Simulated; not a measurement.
# Ag2GdB, a composed functional: a self-consistent calculation at fixed positions

Program: an electronic-structure code (development build), plane waves with its own PAW datasets. The cell is a known structure type with other elements put in, then strained and with its atoms displaced. It was generated, and needn't be a real material.

## Input

Lengths are in Å, energies in eV and positions fractional. Keys for the starting density, mixing and convergence are left out.

```yaml
crystal:
  lattice:
    - [-0.007561, 3.130997, 3.136796]
    - [3.178853, -0.018525, 3.14776]
    - [3.164724, 3.127833, -0.004397]
  atoms:
    - { symbol: Ag, position: [0.255458, 0.28358, 0.196918] }
    - { symbol: Ag, position: [0.767275, 0.746242, 0.716876] }
    - { symbol: Gd, position: [0.017754, 0.004089, 0.948313], spin: 7.0 }
    - { symbol: B, position: [0.498369, 0.475417, 0.522772] }
kpoints:
  mp_grid: { grid: [3, 3, 3], shift: [0, 0, 0] }
magnetization:
  spin_polarized: true
scf:
  occupations: { method: fermi_dirac }
hamiltonian:
  pseudopotentials: { kind: paw }
  xc:
    exchange: pbe
    correlation: pbe
    exx: { coeff: 0.231, omega: 0.123 }
basis:
  ecutwfc: 420
```

## Result

The hybrid ran on the mesh above. Its free energy and density were then corrected to a 5×5×5 mesh, by adding the change that a PBE run showed between the two meshes.

- Free energy: -24675.0731 eV per cell, -6168.7683 eV per atom (its zero depends on the PAW datasets)
- Valence electrons: 59
- k-points at the start of the run: 14
- Spin: collinear
- Total spin moment of the cell: about 7.2 μB

Electrons near each atom are the smooth valence density's integral over a sphere (radii in Å: Ag 1.40, Gd 1.40, B 1.15). The spheres may overlap, only waves up to 11 Å⁻¹ are summed, and the values aren't ionic charges. The spin moments are the program's own, from other spheres that don't overlap.

| Atom | Electrons | Spin moment, μB |
|---|---|---|
| Ag 1 | 18.38 | 0.03 |
| Ag 2 | 18.37 | 0.04 |
| Gd 3 | 16.02 | 7.06 |
| B 4 | 2.32 | -0.03 |

Long-wave Fourier components of the smooth valence density, as its integral over the cell times exp(-iG·r), in electrons:

| h k l | d, Å | Re | Im |
|---|---|---|---|
| 0 1 0 | 3.657 | 7.00 | -0.27 |
| 1 0 0 | 3.640 | 11.3 | -1.43 |
| 0 0 1 | 3.636 | 11.4 | 4.59 |
| 1 1 1 | 3.629 | 10.5 | 2.26 |
| 0 1 1 | 3.175 | -14.0 | -1.39 |
| 1 1 0 | 3.144 | -13.6 | 3.05 |
| 1 0 1 | 3.139 | -13.5 | -3.07 |
| 1 -1 0 | 2.240 | 27.1 | -0.31 |
| 1 2 1 | 2.237 | 27.1 | 1.54 |
| 1 0 -1 | 2.232 | 25.5 | -9.54 |
| 0 1 -1 | 2.227 | 25.2 | -9.13 |
| 1 1 2 | 2.225 | 24.9 | 10.6 |
| 2 1 1 | 2.216 | 27.0 | 1.23 |
| 0 2 1 | 1.917 | 8.24 | 1.81 |

This state isn't known to be the ground state.
